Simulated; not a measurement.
# TlRb2NaF6, a composed functional: a self-consistent calculation at fixed positions

Program: an electronic-structure code (development build), plane waves with its own PAW datasets. The cell is a slab in vacuum. It was generated, and needn't be a real material.

## Input

Lengths are in Å, energies in eV and positions fractional. Keys for the starting density, mixing and convergence are left out.

```yaml
crystal:
  lattice:
    - [6.123398, 0.0, 0.0]
    - [2.923092, -5.643856, 0.0]
    - [0.0, 0.0, 16.208186]
  atoms:
    - { symbol: Tl, position: [0.218099, 0.212043, 0.198604] }
    - { symbol: Rb, position: [0.5792, 0.520251, 0.274549] }
    - { symbol: Rb, position: [0.895443, 0.859446, 0.115423] }
    - { symbol: Na, position: [0.552282, 0.543773, 0.040039] }
    - { symbol: F, position: [0.370307, 0.392939, 0.112987] }
    - { symbol: F, position: [0.566775, 0.055122, 0.270626] }
    - { symbol: F, position: [0.056717, 0.065098, 0.277683] }
    - { symbol: F, position: [0.92779, 0.362771, 0.11149] }
    - { symbol: F, position: [0.056295, 0.522688, 0.26626] }
    - { symbol: F, position: [0.354546, 0.895623, 0.111969] }
kpoints:
  mp_grid: { grid: [4, 3, 1], shift: [0.5, 0.5, 0.0] }
magnetization:
  spin_polarized: false
scf:
  occupations: { method: fermi_dirac }
  lower_state_search: "off"
hamiltonian:
  pseudopotentials: { kind: paw }
  xc: { exchange: { rpbe: 0.14, rpw86: 0.86 }, correlation: pbe }
basis:
  ecutwfc: 420
```

## Result

- Free energy: -24504.4154 eV per cell, -2450.4415 eV per atom (its zero depends on the PAW datasets)
- Energy extrapolated to zero smearing: -24504.4154 eV per cell
- Valence electrons: 82
- k-points at the start of the run: 6
- Spin: not polarised

Electrons near each atom are the smooth valence density's integral over a sphere (radii in Å: Tl 1.40, Rb 1.40, Na 1.40, F 0.96). The spheres may overlap, only waves up to 11 Å⁻¹ are summed, and the values aren't ionic charges.

| Atom | Electrons |
|---|---|
| Tl 1 | 11.34 |
| Rb 2 | 7.42 |
| Rb 3 | 7.43 |
| Na 4 | 8.31 |
| F 5 | 6.68 |
| F 6 | 6.63 |
| F 7 | 6.66 |
| F 8 | 6.69 |
| F 9 | 6.68 |
| F 10 | 6.66 |

Long-wave Fourier components of the smooth valence density, as the integral over the cell of the density times exp(-iG·r), in electrons:

| h k l | d, Å | Re | Im |
|---|---|---|---|
| 0 0 1 | 16.208 | 30.6 | -63.1 |
| 0 0 2 | 8.104 | -25.1 | -31.4 |
| 0 1 0 | 5.644 | -5.93 | -11.0 |
| 1 0 0 | 5.437 | -2.14 | -9.35 |
| 0 0 3 | 5.403 | -5.91 | 1.77 |
| 0 1 1 | 5.330 | -18.5 | -0.24 |
| 0 1 -1 | 5.330 | 4.91 | -1.07 |
| 1 1 0 | 5.327 | -4.17 | -9.17 |
| 1 0 1 | 5.155 | -14.0 | -5.72 |
| 1 0 -1 | 5.155 | 4.73 | -1.06 |
| 1 1 1 | 5.060 | -3.23 | 2.81 |
| 1 1 -1 | 5.060 | 7.57 | -13.3 |
| 0 1 2 | 4.631 | -11.3 | 14.6 |
| 0 1 -2 | 4.631 | -3.99 | 8.72 |

This state isn't known to be the ground state.
